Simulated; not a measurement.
# Te4Ir4Ho4, a composed functional: a self-consistent calculation at fixed positions

Program: an electronic-structure code (development build), plane waves with its own PAW datasets. The cell is a known structure type with other elements put in, then strained and with its atoms displaced. It was generated, and needn't be a real material.

## Input

Lengths are in Å, energies in eV and positions fractional. Keys for the starting density, mixing and convergence are left out.

```yaml
crystal:
  lattice:
    - [7.415024, -0.033429, -0.008818]
    - [-0.020614, 4.544946, -0.010312]
    - [-0.009694, -0.018386, 8.119115]
  atoms:
    - { symbol: Te, position: [0.28543, 0.219935, 0.361215] }
    - { symbol: Te, position: [0.207411, 0.800366, 0.873907] }
    - { symbol: Te, position: [0.761678, 0.251777, 0.108508] }
    - { symbol: Te, position: [0.736573, 0.758239, 0.586561] }
    - { symbol: Ir, position: [0.154565, 0.275535, 0.038483] }
    - { symbol: Ir, position: [0.376057, 0.765036, 0.546581] }
    - { symbol: Ir, position: [0.633596, 0.21983, 0.379377] }
    - { symbol: Ir, position: [0.904669, 0.733294, 0.914157] }
    - { symbol: Ho, position: [0.027898, 0.240209, 0.733361] }
    - { symbol: Ho, position: [0.491501, 0.776455, 0.170936] }
    - { symbol: Ho, position: [0.430514, 0.288105, 0.85162] }
    - { symbol: Ho, position: [0.981783, 0.630789, 0.285327] }
kpoints:
  mp_grid: { grid: [3, 4, 3], shift: [0.0, 0.0, 0.5] }
magnetization:
  spin_polarized: false
scf:
  occupations: { method: fermi_dirac }
  lower_state_search: standard
hamiltonian:
  pseudopotentials: { kind: paw }
  xc: { exchange: r2scan, correlation: pbe }
basis:
  ecutwfc: 500
```

## Result

- Free energy: -121072.9320 eV per cell, -10089.4110 eV per atom (its zero depends on the PAW datasets)
- Energy extrapolated to zero smearing: -121072.2083 eV per cell
- Valence electrons: 216
- k-points at the start of the run: 19
- Spin: not polarised

Electrons near each atom are the smooth valence density's integral over a sphere (radii in Å: Te 1.40, Ir 1.40, Ho 1.40). The spheres may overlap, only waves up to 11 Å⁻¹ are summed, and the values aren't ionic charges.

| Atom | Electrons |
|---|---|
| Te 1 | 14.29 |
| Te 2 | 14.78 |
| Te 3 | 14.45 |
| Te 4 | 14.14 |
| Ir 5 | 16.29 |
| Ir 6 | 15.87 |
| Ir 7 | 16.16 |
| Ir 8 | 16.25 |
| Ho 9 | 19.18 |
| Ho 10 | 19.00 |
| Ho 11 | 19.16 |
| Ho 12 | 18.99 |

Long-wave Fourier components of the smooth valence density, as its integral over the cell times exp(-iG·r), in electrons:

| h k l | d, Å | Re | Im |
|---|---|---|---|
| 0 0 1 | 8.119 | 16.5 | -5.49 |
| 1 0 0 | 7.415 | 2.04 | -13.0 |
| 1 0 -1 | 5.482 | 2.69 | -23.9 |
| 1 0 1 | 5.469 | 31.5 | 4.81 |
| 0 1 0 | 4.545 | -4.77 | -4.39 |
| 0 0 2 | 4.059 | -9.69 | 17.9 |
| 0 1 -1 | 3.973 | -6.42 | -17.0 |
| 0 1 1 | 3.958 | -1.80 | -4.86 |
| 1 -1 0 | 3.890 | -3.60 | -3.64 |
| 1 1 0 | 3.859 | -22.6 | -2.68 |
| 2 0 0 | 3.707 | 12.2 | 10.7 |
| 1 0 -2 | 3.564 | -34.0 | -5.19 |
| 1 0 2 | 3.557 | 8.66 | 6.33 |
| 1 -1 1 | 3.512 | 1.83 | 21.4 |

This state isn't known to be the ground state.
